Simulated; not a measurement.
# N8Be4Si4, a composed functional: a self-consistent calculation at fixed positions

Program: an electronic-structure code (development build), plane waves with its own PAW datasets. The cell matches entry 1535904 of the Crystallography Open Database, at 0.984 times its volume per atom.

## Input

Lengths are in Å, energies in eV and positions fractional. Keys for the starting density, mixing and convergence are left out.

```yaml
crystal:
  lattice:
    - [4.950407, 0.0, 0.0]
    - [0.0, 5.716293, 0.0]
    - [0.0, 0.0, 4.649026]
  atoms:
    - { symbol: "N", position: [0.083, 0.125, 0.376] }
    - { symbol: "N", position: [0.917, 0.875, 0.876] }
    - { symbol: "N", position: [0.417, 0.625, 0.876] }
    - { symbol: "N", position: [0.583, 0.375, 0.376] }
    - { symbol: Be, position: [0.083, 0.625, 0.0] }
    - { symbol: Be, position: [0.917, 0.375, 0.5] }
    - { symbol: Be, position: [0.417, 0.125, 0.5] }
    - { symbol: Be, position: [0.583, 0.875, 0.0] }
    - { symbol: "N", position: [0.083, 0.625, 0.376] }
    - { symbol: "N", position: [0.917, 0.375, 0.876] }
    - { symbol: "N", position: [0.417, 0.125, 0.876] }
    - { symbol: "N", position: [0.583, 0.875, 0.376] }
    - { symbol: Si, position: [0.083, 0.125, 0.0] }
    - { symbol: Si, position: [0.917, 0.875, 0.5] }
    - { symbol: Si, position: [0.417, 0.625, 0.5] }
    - { symbol: Si, position: [0.583, 0.375, 0.0] }
kpoints:
  mp_grid: { grid: [4, 3, 4], shift: [0.5, 0.0, 0.5] }
magnetization:
  spin_polarized: false
scf:
  occupations: { method: fermi_dirac, width: 0.0608 }
  lower_state_search: "off"
hamiltonian:
  pseudopotentials: { kind: paw }
  xc: { exchange: { b88: 0.48, slater: 0.52 }, correlation: pbe }
basis:
  ecutwfc: 420
```

## Result

- Free energy: -5846.1109 eV per cell, -365.3819 eV per atom (its zero depends on the PAW datasets)
- Energy extrapolated to zero smearing: -5846.1109 eV per cell
- Valence electrons: 64
- k-points at the start of the run: 8
- Spin: not polarised

Electrons near each atom are the smooth valence density's integral over a sphere (radii in Å: N 1.02, Be 1.31, Si 1.40). The spheres may overlap, only waves up to 11 Å⁻¹ are summed, and the values aren't ionic charges.

| Atom | Electrons |
|---|---|
| N 1 | 5.27 |
| N 2 | 5.27 |
| N 3 | 5.27 |
| N 4 | 5.27 |
| Be 5 | 3.49 |
| Be 6 | 3.49 |
| Be 7 | 3.49 |
| Be 8 | 3.49 |
| N 9 | 5.26 |
| N 10 | 5.26 |
| N 11 | 5.26 |
| N 12 | 5.26 |
| Si 13 | 5.68 |
| Si 14 | 5.68 |
| Si 15 | 5.68 |
| Si 16 | 5.68 |

Long-wave Fourier components of the smooth valence density, as its integral over the cell times exp(-iG·r), in electrons:

| h k l | d, Å | Re | Im |
|---|---|---|---|
| 1 1 0 | 3.742 | 1.78 | 0.00 |
| 1 -1 0 | 3.742 | 1.78 | 0.00 |
| 0 1 1 | 3.607 | 0.01 | -1.92 |
| 0 1 -1 | 3.607 | -0.01 | -1.92 |
| 1 1 1 | 2.915 | -0.04 | -0.54 |
| 1 1 -1 | 2.915 | 0.04 | -0.54 |
| 1 -1 1 | 2.915 | -0.04 | -0.54 |
| 1 -1 -1 | 2.915 | 0.04 | -0.54 |
| 1 2 0 | 2.475 | -13.4 | 0.00 |
| 1 -2 0 | 2.475 | 13.4 | 0.00 |
| 2 0 0 | 2.475 | 13.5 | 0.00 |
| 0 0 2 | 2.325 | 2.70 | 21.8 |
| 2 1 0 | 2.271 | -0.07 | 0.00 |
| 2 -1 0 | 2.271 | 0.07 | 0.00 |

This state isn't known to be the ground state.
